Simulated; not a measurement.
# NdO6C3H3, r2SCAN: a self-consistent calculation at fixed positions

Program: an electronic-structure code (development build), plane waves with its own PAW datasets. The cell matches entry 7004547 of the Crystallography Open Database, at 1.013 times its volume per atom.

## Input

Lengths are in Å, energies in eV and positions fractional. Keys for the starting density, mixing and convergence are left out.

```yaml
crystal:
  lattice:
    - [5.318261, 3.070498, 1.360315]
    - [-5.318261, 3.070498, 1.360315]
    - [0.0, -6.140995, 1.360315]
  atoms:
    - { symbol: Nd, position: [0.7992, 0.7993, 0.7992] }
    - { symbol: O, position: [0.21141, 0.21139, 0.4659] }
    - { symbol: O, position: [0.4659, 0.21141, 0.21139] }
    - { symbol: O, position: [0.21139, 0.4659, 0.21141] }
    - { symbol: O, position: [0.9155, 0.5133, 0.9155] }
    - { symbol: O, position: [0.9155, 0.9155, 0.5133] }
    - { symbol: O, position: [0.5133, 0.9155, 0.9155] }
    - { symbol: C, position: [0.18558, 0.64424, 0.18558] }
    - { symbol: C, position: [0.18558, 0.18558, 0.64424] }
    - { symbol: C, position: [0.64424, 0.18558, 0.18558] }
    - { symbol: H, position: [0.414154, 0.931407, 0.414154] }
    - { symbol: H, position: [0.414154, 0.414154, 0.931407] }
    - { symbol: H, position: [0.931407, 0.414154, 0.414154] }
kpoints:
  mp_grid: { grid: [5, 5, 5], shift: [0.0, 0.0, 0.0] }
magnetization:
  spin_polarized: false
scf:
  occupations: { method: methfessel_paxton, width: 0.013 }
  lower_state_search: standard
hamiltonian:
  pseudopotentials: { kind: paw }
  xc: r2scan
basis:
  ecutwfc: 500
```

## Result

- Free energy: -11560.4294 eV per cell, -889.2638 eV per atom (its zero depends on the PAW datasets)
- Energy extrapolated to zero smearing: -11560.4296 eV per cell
- Valence electrons: 65
- k-points at the start of the run: 63
- Spin: not polarised

Electrons near each atom are the smooth valence density's integral over a sphere (radii in Å: Nd 1.40, O 0.95, C 1.06, H 0.66). The spheres may overlap, only waves up to 11 Å⁻¹ are summed, and the values aren't ionic charges.

| Atom | Electrons |
|---|---|
| Nd 1 | 11.30 |
| O 2 | 6.00 |
| O 3 | 6.00 |
| O 4 | 6.00 |
| O 5 | 5.99 |
| O 6 | 5.99 |
| O 7 | 5.99 |
| C 8 | 5.60 |
| C 9 | 5.60 |
| C 10 | 5.60 |
| H 11 | 0.91 |
| H 12 | 0.91 |
| H 13 | 0.91 |

Long-wave Fourier components of the smooth valence density, as its integral over the cell times exp(-iG·r), in electrons:

| h k l | d, Å | Re | Im |
|---|---|---|---|
| 1 -1 0 | 5.318 | 8.34 | 0.01 |
| 0 1 -1 | 5.318 | 8.34 | -0.01 |
| 1 0 -1 | 5.318 | 8.34 | 0.00 |
| 1 0 0 | 3.731 | 3.45 | -0.64 |
| 0 1 0 | 3.731 | 3.45 | -0.65 |
| 0 0 1 | 3.731 | 3.45 | -0.64 |
| 1 -2 1 | 3.071 | -7.05 | -1.55 |
| 2 -1 -1 | 3.071 | -7.05 | 1.56 |
| 1 1 -2 | 3.071 | -7.05 | -1.56 |
| 1 -1 1 | 3.054 | -14.4 | 8.71 |
| 1 -1 -1 | 3.054 | -14.4 | -8.71 |
| 1 1 -1 | 3.054 | -14.4 | 8.71 |
| 2 -2 0 | 2.659 | 15.1 | 0.00 |
| 0 2 -2 | 2.659 | 15.1 | -0.01 |

This state isn't known to be the ground state.
